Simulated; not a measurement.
# Yb2H2Cl2Cu2Na2Te2, a composed functional: a self-consistent calculation at fixed positions

Program: an electronic-structure code (development build), plane waves with its own PAW datasets. The cell is a stack of two films. It was generated, and needn't be a real material.

## Input

Lengths are in Å, energies in eV and positions fractional. Keys for the starting density, mixing and convergence are left out.

```yaml
crystal:
  lattice:
    - [6.844199, -0.035734, 0.010519]
    - [-0.021546, 4.114509, 0.025458]
    - [0.013784, 0.055325, 9.063123]
  atoms:
    - { symbol: Yb, position: [0.005784, 0.669546, 0.302787] }
    - { symbol: Yb, position: [0.623889, 0.176615, 0.113811] }
    - { symbol: H, position: [0.809833, 0.691009, 0.10593] }
    - { symbol: H, position: [0.82614, 0.215002, 0.285657] }
    - { symbol: Cl, position: [0.467428, 0.683871, 0.291911] }
    - { symbol: Cl, position: [0.164701, 0.220842, 0.102931] }
    - { symbol: Cu, position: [0.837718, 0.211984, 0.562663] }
    - { symbol: Cu, position: [0.818695, 0.696137, 0.837974] }
    - { symbol: Na, position: [0.488802, 0.737481, 0.550144] }
    - { symbol: Na, position: [0.181824, 0.197665, 0.810112] }
    - { symbol: Te, position: [0.0469, 0.718351, 0.548453] }
    - { symbol: Te, position: [0.60894, 0.245397, 0.821039] }
kpoints:
  mp_grid: { grid: [3, 5, 2], shift: [0.5, 0.5, 0.5] }
magnetization:
  spin_polarized: false
scf:
  occupations: { method: fermi_dirac }
  lower_state_search: "off"
hamiltonian:
  pseudopotentials: { kind: paw }
  xc:
    exchange: { pbe: { weight: 1.0, kappa: 0.503, mu: 0.1408 } }
    correlation: lyp
basis:
  ecutwfc: 420
```

## Result

- Free energy: -59430.2930 eV per cell, -4952.5244 eV per atom (its zero depends on the PAW datasets)
- Energy extrapolated to zero smearing: -59430.2397 eV per cell
- Valence electrons: 152
- k-points at the start of the run: 15
- Spin: not polarised

Electrons near each atom are the smooth valence density's integral over a sphere (radii in Å: Yb 1.40, H 0.66, Cl 1.28, Cu 1.40, Na 1.40, Te 1.40). The spheres may overlap, only waves up to 11 Å⁻¹ are summed, and the values aren't ionic charges.

| Atom | Electrons |
|---|---|
| Yb 1 | 22.44 |
| Yb 2 | 22.12 |
| H 3 | 0.64 |
| H 4 | 0.66 |
| Cl 5 | 6.26 |
| Cl 6 | 6.21 |
| Cu 7 | 18.49 |
| Cu 8 | 18.46 |
| Na 9 | 8.40 |
| Na 10 | 8.32 |
| Te 11 | 14.63 |
| Te 12 | 14.38 |

Long-wave Fourier components of the smooth valence density, as its integral over the cell times exp(-iG·r), in electrons:

| h k l | d, Å | Re | Im |
|---|---|---|---|
| 0 0 1 | 9.063 | -6.27 | 3.04 |
| 1 0 0 | 6.844 | 19.0 | 38.2 |
| 1 0 1 | 5.470 | -39.1 | 5.80 |
| 1 0 -1 | 5.453 | -14.1 | 10.3 |
| 0 0 2 | 4.531 | -9.16 | -3.87 |
| 0 1 0 | 4.114 | -3.76 | -1.05 |
| 1 0 2 | 3.784 | 0.97 | 14.9 |
| 1 0 -2 | 3.773 | -6.78 | -11.3 |
| 0 1 1 | 3.764 | 16.9 | -21.3 |
| 0 1 -1 | 3.729 | -2.13 | -27.0 |
| 1 -1 0 | 3.542 | -26.2 | -25.2 |
| 1 1 0 | 3.510 | -0.50 | 30.5 |
| 2 0 0 | 3.422 | 14.9 | -14.7 |
| 1 -1 -1 | 3.309 | 15.0 | -37.0 |

This state isn't known to be the ground state.
